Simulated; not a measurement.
# B4Ce2C4, revPBE: a self-consistent calculation at fixed positions

Program: an electronic-structure code (development build), plane waves with its own PAW datasets. The cell matches entry 1526159 of the Crystallography Open Database, at 0.966 times its volume per atom.

## Input

Lengths are in Å, energies in eV and positions fractional. Keys for the starting density, mixing and convergence are left out.

```yaml
crystal:
  lattice:
    - [5.32788902, 0.0, 0.0]
    - [0.0, 5.32788902, 0.0]
    - [0.0, 0.0, 3.81530743]
  atoms:
    - { symbol: B, position: [0.3608, 0.8608, 0.5] }
    - { symbol: B, position: [0.1392, 0.3608, 0.5] }
    - { symbol: B, position: [0.6392, 0.1392, 0.5] }
    - { symbol: B, position: [0.8608, 0.6392, 0.5] }
    - { symbol: Ce, position: [0.0, 0.0, 0.0] }
    - { symbol: Ce, position: [0.5, 0.5, 0.0] }
    - { symbol: C, position: [0.1605, 0.6605, 0.5] }
    - { symbol: C, position: [0.3395, 0.1605, 0.5] }
    - { symbol: C, position: [0.8395, 0.3395, 0.5] }
    - { symbol: C, position: [0.6605, 0.8395, 0.5] }
kpoints:
  mp_grid: { grid: [4, 4, 5], shift: [0.5, 0.5, 0.5] }
magnetization:
  spin_polarized: false
scf:
  occupations: { method: fermi_dirac }
  lower_state_search: "off"
hamiltonian:
  pseudopotentials: { kind: paw }
  xc: revpbe
basis:
  ecutwfc: 420
```

## Result

- Free energy: -14803.6292 eV per cell, -1480.3629 eV per atom (its zero depends on the PAW datasets)
- Energy extrapolated to zero smearing: -14803.4643 eV per cell
- Valence electrons: 52
- k-points at the start of the run: 9
- Spin: not polarised

Electrons near each atom are the smooth valence density's integral over a sphere (radii in Å: B 1.15, Ce 1.40, C 1.06). The spheres may overlap, only waves up to 11 Å⁻¹ are summed, and the values aren't ionic charges.

| Atom | Electrons |
|---|---|
| B 1 | 3.86 |
| B 2 | 3.86 |
| B 3 | 3.86 |
| B 4 | 3.86 |
| Ce 5 | 9.43 |
| Ce 6 | 9.43 |
| C 7 | 4.33 |
| C 8 | 4.33 |
| C 9 | 4.33 |
| C 10 | 4.33 |

Long-wave Fourier components of the smooth valence density, as its integral over the cell times exp(-iG·r), in electrons:

| h k l | d, Å | Re | Im |
|---|---|---|---|
| 0 0 1 | 3.815 | -6.30 | 0.00 |
| 1 1 0 | 3.767 | 6.37 | 0.00 |
| 1 -1 0 | 3.767 | 6.37 | 0.00 |
| 1 1 1 | 2.681 | 11.7 | 0.00 |
| 1 1 -1 | 2.681 | 11.7 | 0.00 |
| 1 -1 1 | 2.681 | 11.7 | 0.00 |
| 1 -1 -1 | 2.681 | 11.7 | 0.00 |
| 0 2 0 | 2.664 | 2.60 | 0.00 |
| 2 0 0 | 2.664 | 2.60 | 0.00 |
| 1 2 0 | 2.383 | -2.78 | 0.00 |
| 1 -2 0 | 2.383 | 2.78 | 0.00 |
| 2 1 0 | 2.383 | 2.78 | 0.00 |
| 2 -1 0 | 2.383 | -2.78 | 0.00 |
| 0 2 1 | 2.184 | 7.56 | 0.00 |

This state isn't known to be the ground state.
